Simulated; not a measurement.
# Se6Er2Gd2, PBE: a self-consistent calculation at fixed positions

Program: an electronic-structure code (development build), plane waves with its own PAW datasets. The cell is a known structure type with other elements put in, at an estimated volume. It was generated, and needn't be a real material.

## Input

Lengths are in Å, energies in eV and positions fractional. Keys for the starting density, mixing and convergence are left out.

```yaml
crystal:
  lattice:
    - [4.019971, 0.0, 0.0]
    - [2.009985, -6.553612, 0.0]
    - [0.0, 0.0, -9.904508]
  atoms:
    - { symbol: Se, position: [0.088, 0.824, 0.75] }
    - { symbol: Se, position: [0.912, 0.176, 0.25] }
    - { symbol: Er, position: [0.0, 0.0, 0.0] }
    - { symbol: Er, position: [0.0, 0.0, 0.5] }
    - { symbol: Se, position: [0.35551, 0.28898, 0.9366] }
    - { symbol: Se, position: [0.64449, 0.71102, 0.4366] }
    - { symbol: Se, position: [0.64449, 0.71102, 0.0634] }
    - { symbol: Se, position: [0.35551, 0.28898, 0.5634] }
    - { symbol: Gd, position: [0.74853, 0.50294, 0.75] }
    - { symbol: Gd, position: [0.25147, 0.49706, 0.25] }
kpoints:
  mp_grid: { grid: [5, 3, 2], shift: [0.5, 0.0, 0.0] }
magnetization:
  spin_polarized: false
scf:
  occupations: { method: fermi_dirac }
  lower_state_search: "off"
hamiltonian:
  pseudopotentials: { kind: paw }
  xc: pbe
basis:
  ecutwfc: 420
```

## Result

- Free energy: -75653.8654 eV per cell, -7565.3865 eV per atom (its zero depends on the PAW datasets)
- Energy extrapolated to zero smearing: -75652.4807 eV per cell
- Valence electrons: 176
- k-points at the start of the run: 16
- Spin: not polarised

Electrons near each atom are the smooth valence density's integral over a sphere (radii in Å: Se 1.40, Er 1.40, Gd 1.40). The spheres may overlap, only waves up to 11 Å⁻¹ are summed, and the values aren't ionic charges.

| Atom | Electrons |
|---|---|
| Se 1 | 15.12 |
| Se 2 | 15.12 |
| Er 3 | 20.01 |
| Er 4 | 20.01 |
| Se 5 | 15.03 |
| Se 6 | 15.03 |
| Se 7 | 15.03 |
| Se 8 | 15.03 |
| Gd 9 | 15.69 |
| Gd 10 | 15.69 |

Long-wave Fourier components of the smooth valence density, as its integral over the cell times exp(-iG·r), in electrons:

| h k l | d, Å | Re | Im |
|---|---|---|---|
| 0 1 0 | 6.554 | 7.16 | 0.00 |
| 0 1 1 | 5.465 | -4.57 | 0.00 |
| 0 1 -1 | 5.465 | 4.57 | 0.00 |
| 0 0 2 | 4.952 | 19.1 | 0.00 |
| 0 1 2 | 3.951 | 39.0 | 0.00 |
| 0 1 -2 | 3.951 | 39.0 | 0.00 |
| 1 1 0 | 3.843 | 23.4 | 0.00 |
| 1 0 0 | 3.843 | 23.4 | 0.00 |
| 1 0 1 | 3.583 | 3.68 | 0.00 |
| 1 0 -1 | 3.583 | -3.68 | 0.00 |
| 1 1 1 | 3.583 | -3.68 | 0.00 |
| 1 1 -1 | 3.583 | 3.68 | 0.00 |
| 0 2 0 | 3.277 | -1.38 | 0.00 |
| 0 2 1 | 3.111 | -25.3 | 0.00 |

This state isn't known to be the ground state.
